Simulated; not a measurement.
# Fe4Dy4Sn4, a composed functional: a self-consistent calculation at fixed positions

Program: an electronic-structure code (development build), plane waves with its own PAW datasets. The cell is a known structure type with other elements put in, at an estimated volume. It was generated, and needn't be a real material.

## Input

Lengths are in Å, energies in eV and positions fractional. Keys for the starting density, mixing and convergence are left out.

```yaml
crystal:
  lattice:
    - [7.102601, 0.0, 0.0]
    - [0.0, 4.444487, 0.0]
    - [0.0, 0.0, 7.640209]
  atoms:
    - { symbol: Fe, position: [0.199, 0.25, 0.09] }
    - { symbol: Fe, position: [0.301, 0.75, 0.59] }
    - { symbol: Fe, position: [0.699, 0.25, 0.41] }
    - { symbol: Fe, position: [0.801, 0.75, 0.91] }
    - { symbol: Dy, position: [0.0, 0.25, 0.7] }
    - { symbol: Dy, position: [0.5, 0.75, 0.2] }
    - { symbol: Dy, position: [0.5, 0.25, 0.8] }
    - { symbol: Dy, position: [0.0, 0.75, 0.3] }
    - { symbol: Sn, position: [0.301, 0.25, 0.41] }
    - { symbol: Sn, position: [0.199, 0.75, 0.91] }
    - { symbol: Sn, position: [0.801, 0.25, 0.09] }
    - { symbol: Sn, position: [0.699, 0.75, 0.59] }
kpoints:
  mp_grid: { grid: [3, 4, 3], shift: [0.0, 0.0, 0.0] }
magnetization:
  spin_polarized: false
scf:
  occupations: { method: cold, width: 0.0604 }
hamiltonian:
  pseudopotentials: { kind: paw }
  xc: { exchange: r2scan, correlation: pbesol }
basis:
  ecutwfc: 500
```

## Result

- Free energy: -84648.4446 eV per cell, -7054.0371 eV per atom (its zero depends on the PAW datasets)
- Energy extrapolated to zero smearing: -84648.4297 eV per cell
- Valence electrons: 200
- k-points at the start of the run: 19 (the crystal's symmetry wasn't imposed)
- Spin: not polarised

Electrons near each atom are the smooth valence density's integral over a sphere (radii in Å: Fe 1.40, Dy 1.40, Sn 1.40). The spheres may overlap, only waves up to 11 Å⁻¹ are summed, and the values aren't ionic charges.

| Atom | Electrons |
|---|---|
| Fe 1 | 15.72 |
| Fe 2 | 15.72 |
| Fe 3 | 15.72 |
| Fe 4 | 15.72 |
| Dy 5 | 17.86 |
| Dy 6 | 17.86 |
| Dy 7 | 17.86 |
| Dy 8 | 17.86 |
| Sn 9 | 12.57 |
| Sn 10 | 12.57 |
| Sn 11 | 12.57 |
| Sn 12 | 12.57 |

Long-wave Fourier components of the smooth valence density, as its integral over the cell times exp(-iG·r), in electrons:

| h k l | d, Å | Re | Im |
|---|---|---|---|
| 1 0 1 | 5.202 | 6.69 | 0.00 |
| 1 0 -1 | 5.202 | 6.69 | 0.00 |
| 0 1 1 | 3.842 | 6.84 | -0.01 |
| 0 1 -1 | 3.842 | -6.84 | 0.01 |
| 0 0 2 | 3.820 | -8.68 | 0.00 |
| 2 0 0 | 3.551 | -14.5 | 0.00 |
| 1 1 1 | 3.379 | -10.4 | 0.01 |
| 1 1 -1 | 3.379 | -10.4 | 0.01 |
| 1 -1 1 | 3.379 | 10.4 | 0.01 |
| 1 -1 -1 | 3.379 | 10.4 | 0.01 |
| 1 0 2 | 3.364 | -11.2 | 0.00 |
| 1 0 -2 | 3.364 | 11.2 | 0.00 |
| 2 0 1 | 3.220 | -4.16 | 0.00 |
| 2 0 -1 | 3.220 | 4.16 | 0.00 |

This state isn't known to be the ground state.
